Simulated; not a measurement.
# S8Cr5K, a composed functional: a self-consistent calculation at fixed positions

Program: an electronic-structure code (development build), plane waves with its own PAW datasets. The cell is a crystal's, with a point defect. It was generated, and needn't be a real material.

## Input

Lengths are in Å, energies in eV and positions fractional. Keys for the starting density, mixing and convergence are left out.

```yaml
crystal:
  lattice:
    - [0.003414, 3.463977, -0.01171]
    - [9.04934, -1.723174, -0.034735]
    - [2.301233, 0.030418, -8.415795]
  atoms:
    - { symbol: S, position: [0.095004, 0.158703, 0.162155] }
    - { symbol: S, position: [0.88281, 0.828358, 0.778561] }
    - { symbol: Cr, position: [0.266801, 0.48576, 0.844057] }
    - { symbol: S, position: [0.766254, 0.504091, 0.16574] }
    - { symbol: S, position: [0.95246, 0.026767, 0.02069] }
    - { symbol: Cr, position: [0.400429, 0.686876, 0.963634] }
    - { symbol: Cr, position: [0.660875, 0.321724, 0.012156] }
    - { symbol: Cr, position: [0.266788, 0.615534, 0.34031] }
    - { symbol: Cr, position: [0.72991, 0.393602, 0.676153] }
    - { symbol: S, position: [0.618538, 0.147764, 0.818628] }
    - { symbol: S, position: [0.433909, 0.848244, 0.15697] }
    - { symbol: S, position: [0.093337, 0.322244, 0.49167] }
    - { symbol: S, position: [0.828146, 0.65557, 0.474498] }
    - { symbol: K, position: [0.515739, 0.991666, 0.517434] }
kpoints:
  mp_grid: { grid: [5, 2, 2], shift: [0.0, 0.0, 0.0] }
magnetization:
  spin_polarized: false
scf:
  occupations: { method: fermi_dirac }
  lower_state_search: "off"
hamiltonian:
  pseudopotentials: { kind: paw }
  xc: { exchange: r2scan, correlation: pbe }
basis:
  ecutwfc: 500
```

## Result

- Free energy: -25698.2960 eV per cell, -1835.5926 eV per atom (its zero depends on the PAW datasets)
- Energy extrapolated to zero smearing: -25698.0411 eV per cell
- Valence electrons: 127
- k-points at the start of the run: 12
- Spin: not polarised

Electrons near each atom are the smooth valence density's integral over a sphere (radii in Å: S 1.32, Cr 1.40, K 1.40). The spheres may overlap, only waves up to 11 Å⁻¹ are summed, and the values aren't ionic charges.

| Atom | Electrons |
|---|---|
| S 1 | 5.67 |
| S 2 | 5.31 |
| Cr 3 | 13.36 |
| S 4 | 5.31 |
| S 5 | 5.60 |
| Cr 6 | 13.24 |
| Cr 7 | 13.43 |
| Cr 8 | 13.66 |
| Cr 9 | 13.41 |
| S 10 | 5.39 |
| S 11 | 5.43 |
| S 12 | 5.26 |
| S 13 | 5.59 |
| K 14 | 7.86 |

Long-wave Fourier components of the smooth valence density, as its integral over the cell times exp(-iG·r), in electrons:

| h k l | d, Å | Re | Im |
|---|---|---|---|
| 0 1 0 | 8.720 | -29.8 | -0.72 |
| 0 0 1 | 8.405 | 18.5 | 9.20 |
| 0 1 1 | 7.073 | 7.84 | -9.86 |
| 0 1 -1 | 5.374 | -14.1 | 3.48 |
| 0 2 1 | 4.380 | -28.6 | 6.57 |
| 0 2 0 | 4.360 | 3.84 | 1.17 |
| 0 1 2 | 4.259 | -9.85 | -14.6 |
| 0 0 2 | 4.203 | 11.3 | 8.02 |
| 0 2 2 | 3.536 | 10.4 | -0.26 |
| 0 2 -1 | 3.505 | 8.29 | -4.36 |
| 0 1 -2 | 3.442 | 21.8 | 11.4 |
| 1 0 0 | 3.398 | -15.3 | -0.57 |
| 1 -1 0 | 3.397 | -17.8 | 11.2 |
| 1 0 1 | 3.216 | -18.9 | -5.05 |

This state isn't known to be the ground state.
